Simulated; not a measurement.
# Bi2Te4K2, PBE: a self-consistent calculation at fixed positions

Program: an electronic-structure code (development build), plane waves with its own PAW datasets. The cell is a known structure type with other elements put in, then strained and with its atoms displaced. It was generated, and needn't be a real material.

## Input

Lengths are in Å, energies in eV and positions fractional. Keys for the starting density, mixing and convergence are left out.

```yaml
crystal:
  lattice:
    - [-4.300201, 4.179798, 3.753317]
    - [4.330297, -4.179306, 3.787447]
    - [4.327801, 4.206906, -3.752749]
  atoms:
    - { symbol: Bi, position: [0.7699, 0.275605, 0.520241] }
    - { symbol: Bi, position: [0.284793, 0.741486, 0.5039] }
    - { symbol: Te, position: [0.717738, 0.19621, 0.871301] }
    - { symbol: Te, position: [0.155901, 0.312276, 0.49923] }
    - { symbol: Te, position: [0.292295, 0.801013, 0.133412] }
    - { symbol: Te, position: [0.834009, 0.686653, 0.495004] }
    - { symbol: K, position: [0.242551, 0.26762, 0.983935] }
    - { symbol: K, position: [0.741026, 0.723567, 0.016166] }
kpoints:
  mp_grid: { grid: [3, 3, 3], shift: [0.5, 0.5, 0.5] }
magnetization:
  spin_polarized: false
scf:
  occupations: { method: methfessel_paxton, width: 0.2156 }
  lower_state_search: "off"
hamiltonian:
  pseudopotentials: { kind: paw }
  xc: pbe
basis:
  ecutwfc: 420
```

## Result

- Free energy: -55790.9995 eV per cell, -6973.8749 eV per atom (its zero depends on the PAW datasets)
- Energy extrapolated to zero smearing: -55791.0005 eV per cell
- Valence electrons: 112
- k-points at the start of the run: 14
- Spin: not polarised

Electrons near each atom are the smooth valence density's integral over a sphere (radii in Å: Bi 1.40, Te 1.40, K 1.40). The spheres may overlap, only waves up to 11 Å⁻¹ are summed, and the values aren't ionic charges.

| Atom | Electrons |
|---|---|
| Bi 1 | 12.90 |
| Bi 2 | 12.85 |
| Te 3 | 14.18 |
| Te 4 | 14.26 |
| Te 5 | 14.15 |
| Te 6 | 14.16 |
| K 7 | 7.85 |
| K 8 | 7.84 |

Long-wave Fourier components of the smooth valence density, as the integral over the cell of the density times exp(-iG·r), in electrons:

| h k l | d, Å | Re | Im |
|---|---|---|---|
| 0 0 1 | 6.043 | -18.7 | 1.08 |
| 1 -1 0 | 6.004 | -21.1 | 4.76 |
| 0 1 0 | 5.709 | -6.25 | 0.14 |
| 1 0 -1 | 5.664 | 1.20 | -0.78 |
| 1 0 0 | 5.608 | 6.89 | 0.86 |
| 0 1 -1 | 5.607 | -4.92 | -0.54 |
| 1 -1 -1 | 4.329 | 5.20 | -0.32 |
| 1 -1 1 | 4.193 | 0.82 | -3.30 |
| 1 1 -1 | 3.770 | 13.1 | 2.13 |
| 0 1 1 | 3.444 | 30.0 | -0.28 |
| 1 -2 0 | 3.429 | -27.6 | -0.40 |
| 1 0 -2 | 3.424 | 27.4 | -0.19 |
| 2 -1 -1 | 3.410 | -38.1 | 0.83 |
| 1 0 1 | 3.387 | -27.8 | 0.39 |

This state isn't known to be the ground state.
